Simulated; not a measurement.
# F6AsK, PBE with spin-orbit coupling: a self-consistent calculation at fixed positions

Program: an electronic-structure code (development build), plane waves with its own PAW datasets. The cell is strained, with displaced atoms. It was generated, and needn't be a real material.

## Input

Lengths are in Å, energies in eV and positions fractional. Keys for the starting density, mixing and convergence are left out.

```yaml
crystal:
  lattice:
    - [3.649595, 2.096538, 2.374205]
    - [-3.673541, 2.059485, 2.443311]
    - [-0.044061, -4.243578, 2.485809]
  atoms:
    - { symbol: F, position: [0.243662, 0.229151, 0.895006] }
    - { symbol: F, position: [0.904715, 0.300965, 0.243305] }
    - { symbol: F, position: [0.289731, 0.89725, 0.253245] }
    - { symbol: F, position: [0.72709, 0.726919, 0.063358] }
    - { symbol: F, position: [0.071228, 0.749564, 0.740659] }
    - { symbol: F, position: [0.752821, 0.084116, 0.723451] }
    - { symbol: As, position: [0.976516, 0.997582, 0.005415] }
    - { symbol: K, position: [0.484846, 0.493089, 0.508207] }
kpoints:
  mp_grid: { grid: [4, 4, 4], shift: [0.0, 0.0, 0.0] }
magnetization:
  noncollinear: true
  spin_orbit: true
scf:
  occupations: { method: fermi_dirac }
hamiltonian:
  pseudopotentials: { kind: paw_fr }
  xc: pbe
basis:
  ecutwfc: 420
```

## Result

- Free energy: -11245.8950 eV per cell, -1405.7369 eV per atom (its zero depends on the PAW datasets)
- Energy extrapolated to zero smearing: -11245.8950 eV per cell
- Valence electrons: 66
- k-points at the start of the run: 36
- Spin: spinor wavefunctions, with every site's spin moment under 0.01 μB

Electrons near each atom are the smooth valence density's integral over a sphere (radii in Å: F 0.96, As 1.40, K 1.40). The spheres may overlap, only waves up to 11 Å⁻¹ are summed, and the values aren't ionic charges.

| Atom | Electrons |
|---|---|
| F 1 | 6.74 |
| F 2 | 6.66 |
| F 3 | 6.64 |
| F 4 | 6.73 |
| F 5 | 6.72 |
| F 6 | 6.74 |
| As 7 | 16.07 |
| K 8 | 7.82 |

Long-wave Fourier components of the smooth valence density, as its integral over the cell times exp(-iG·r), in electrons:

| h k l | d, Å | Re | Im |
|---|---|---|---|
| 0 0 1 | 4.836 | 14.9 | 1.37 |
| 0 1 0 | 4.783 | 13.7 | 0.83 |
| 1 0 0 | 4.731 | 14.0 | 1.97 |
| 1 0 -1 | 3.667 | 15.6 | 0.37 |
| 1 -1 0 | 3.661 | 13.5 | 0.85 |
| 0 1 -1 | 3.636 | 14.5 | -1.32 |
| 0 1 1 | 3.206 | 15.0 | 3.15 |
| 1 0 1 | 3.154 | 14.7 | 3.87 |
| 1 1 0 | 3.129 | 13.1 | -0.88 |
| 1 -1 -1 | 2.947 | 13.7 | -4.35 |
| 1 -1 1 | 2.892 | 14.5 | 4.97 |
| 1 1 -1 | 2.875 | 14.3 | -2.57 |
| 1 1 1 | 2.434 | -21.4 | -1.92 |
| 0 0 2 | 2.418 | -1.80 | -2.07 |

This state isn't known to be the ground state.
